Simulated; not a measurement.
# AuLiGa2, PBE: a self-consistent calculation at fixed positions

Program: an electronic-structure code (development build), plane waves with its own PAW datasets. The cell is a known structure type with other elements put in, then strained and with its atoms displaced. It was generated, and needn't be a real material.

## Input

Lengths are in Å, energies in eV and positions fractional. Keys for the starting density, mixing and convergence are left out.

```yaml
crystal:
  lattice:
    - [0.078382, 3.168382, 3.065504]
    - [3.031478, 0.003691, 3.140195]
    - [3.019782, 3.231378, 0.015387]
  atoms:
    - { symbol: Au, position: [0.051093, 0.993855, 0.970049] }
    - { symbol: Li, position: [0.522132, 0.500323, 0.551821] }
    - { symbol: Ga, position: [0.287146, 0.189186, 0.203674] }
    - { symbol: Ga, position: [0.854767, 0.683493, 0.77846] }
kpoints:
  mp_grid: { grid: [5, 5, 5], shift: [0.0, 0.0, 0.5] }
magnetization:
  spin_polarized: false
scf:
  occupations: { method: fermi_dirac }
  lower_state_search: "off"
hamiltonian:
  pseudopotentials: { kind: paw }
  xc: pbe
basis:
  ecutwfc: 420
```

## Result

- Free energy: -20920.3940 eV per cell, -5230.0985 eV per atom (its zero depends on the PAW datasets)
- Energy extrapolated to zero smearing: -20920.3762 eV per cell
- Valence electrons: 48
- k-points at the start of the run: 63
- Spin: not polarised

Electrons near each atom are the smooth valence density's integral over a sphere (radii in Å: Au 1.40, Li 1.40, Ga 1.40). The spheres may overlap, only waves up to 11 Å⁻¹ are summed, and the values aren't ionic charges.

| Atom | Electrons |
|---|---|
| Au 1 | 18.13 |
| Li 2 | 3.09 |
| Ga 3 | 12.26 |
| Ga 4 | 12.25 |

Long-wave Fourier components of the smooth valence density, as its integral over the cell times exp(-iG·r), in electrons:

| h k l | d, Å | Re | Im |
|---|---|---|---|
| 1 1 1 | 3.607 | 3.32 | -0.42 |
| 0 1 0 | 3.599 | 11.1 | 0.39 |
| 0 0 1 | 3.578 | 15.8 | 3.45 |
| 1 0 0 | 3.484 | 14.2 | -5.67 |
| 1 0 1 | 3.197 | -1.72 | 3.93 |
| 1 1 0 | 3.094 | -4.70 | -2.77 |
| 0 1 1 | 2.985 | -2.82 | -5.82 |
| 0 1 -1 | 2.245 | 23.5 | 4.16 |
| 1 1 2 | 2.206 | 20.9 | 0.42 |
| 2 1 1 | 2.202 | 19.4 | -9.16 |
| 1 2 1 | 2.181 | 21.7 | 4.22 |
| 1 -1 0 | 2.158 | 18.3 | -13.6 |
| 1 0 -1 | 2.117 | 20.8 | -10.4 |
| 1 0 2 | 1.926 | -2.54 | 4.18 |

This state isn't known to be the ground state.
